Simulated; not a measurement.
# Rh6Ge4Mg, a composed functional: a self-consistent calculation at fixed positions

Program: an electronic-structure code (development build), plane waves with its own PAW datasets. The cell is a known structure type with other elements put in, then strained and with its atoms displaced. It was generated, and needn't be a real material.

## Input

Lengths are in Å, energies in eV and positions fractional. Keys for the starting density, mixing and convergence are left out.

```yaml
crystal:
  lattice:
    - [3.528754, 6.437841, -0.068107]
    - [-3.623154, 6.492343, -0.089013]
    - [0.010467, -0.045415, 3.519507]
  atoms:
    - { symbol: Rh, position: [0.230294, 0.588484, 0.51799] }
    - { symbol: Rh, position: [0.595179, 0.209228, 0.49487] }
    - { symbol: Rh, position: [0.205471, 0.173324, 0.523618] }
    - { symbol: Rh, position: [0.527813, 0.943929, 0.993222] }
    - { symbol: Rh, position: [0.93397, 0.535597, 0.97706] }
    - { symbol: Rh, position: [0.509637, 0.530512, 0.008481] }
    - { symbol: Ge, position: [0.324455, 0.339713, 0.973424] }
    - { symbol: Mg, position: [0.003374, 0.000439, 0.029721] }
    - { symbol: Ge, position: [0.81028, 0.388309, 0.469906] }
    - { symbol: Ge, position: [0.368772, 0.827435, 0.501892] }
    - { symbol: Ge, position: [0.810727, 0.805377, 0.50581] }
kpoints:
  mp_grid: { grid: [3, 3, 5], shift: [0.0, 0.5, 0.5] }
magnetization:
  spin_polarized: false
scf:
  occupations: { method: fermi_dirac }
  lower_state_search: "off"
hamiltonian:
  pseudopotentials: { kind: paw }
  xc:
    exchange: { pbe: { weight: 1.0, kappa: 0.591, mu: 0.1328 } }
    correlation: { pbe: { weight: 1.0, beta: 0.0482 } }
basis:
  ecutwfc: 420
```

## Result

- Free energy: -56998.9947 eV per cell, -5181.7268 eV per atom (its zero depends on the PAW datasets)
- Energy extrapolated to zero smearing: -56998.8974 eV per cell
- Valence electrons: 168
- k-points at the start of the run: 23
- Spin: not polarised

Electrons near each atom are the smooth valence density's integral over a sphere (radii in Å: Rh 1.40, Ge 1.40, Mg 1.40). The spheres may overlap, only waves up to 11 Å⁻¹ are summed, and the values aren't ionic charges.

| Atom | Electrons |
|---|---|
| Rh 1 | 16.66 |
| Rh 2 | 16.53 |
| Rh 3 | 16.65 |
| Rh 4 | 16.57 |
| Rh 5 | 16.54 |
| Rh 6 | 16.61 |
| Ge 7 | 13.97 |
| Mg 8 | 8.84 |
| Ge 9 | 13.32 |
| Ge 10 | 13.64 |
| Ge 11 | 13.37 |

Long-wave Fourier components of the smooth valence density, as its integral over the cell times exp(-iG·r), in electrons:

| h k l | d, Å | Re | Im |
|---|---|---|---|
| 1 1 0 | 6.463 | -13.5 | 3.41 |
| 0 1 0 | 6.297 | -14.7 | -4.45 |
| 1 0 0 | 6.218 | -18.6 | -8.68 |
| 1 2 0 | 3.715 | -8.94 | -6.91 |
| 2 1 0 | 3.667 | -8.88 | -8.73 |
| 1 -1 0 | 3.576 | -4.00 | -2.27 |
| 0 0 1 | 3.519 | -13.4 | 3.26 |
| 2 2 0 | 3.232 | 3.18 | -1.60 |
| 0 2 0 | 3.148 | 9.15 | 6.79 |
| 1 1 -1 | 3.123 | -5.58 | 6.91 |
| 2 0 0 | 3.109 | -1.03 | 15.2 |
| 0 1 -1 | 3.094 | -8.21 | 4.42 |
| 1 0 -1 | 3.072 | -10.2 | 2.59 |
| 1 1 1 | 3.058 | -10.9 | -5.75 |

This state isn't known to be the ground state.
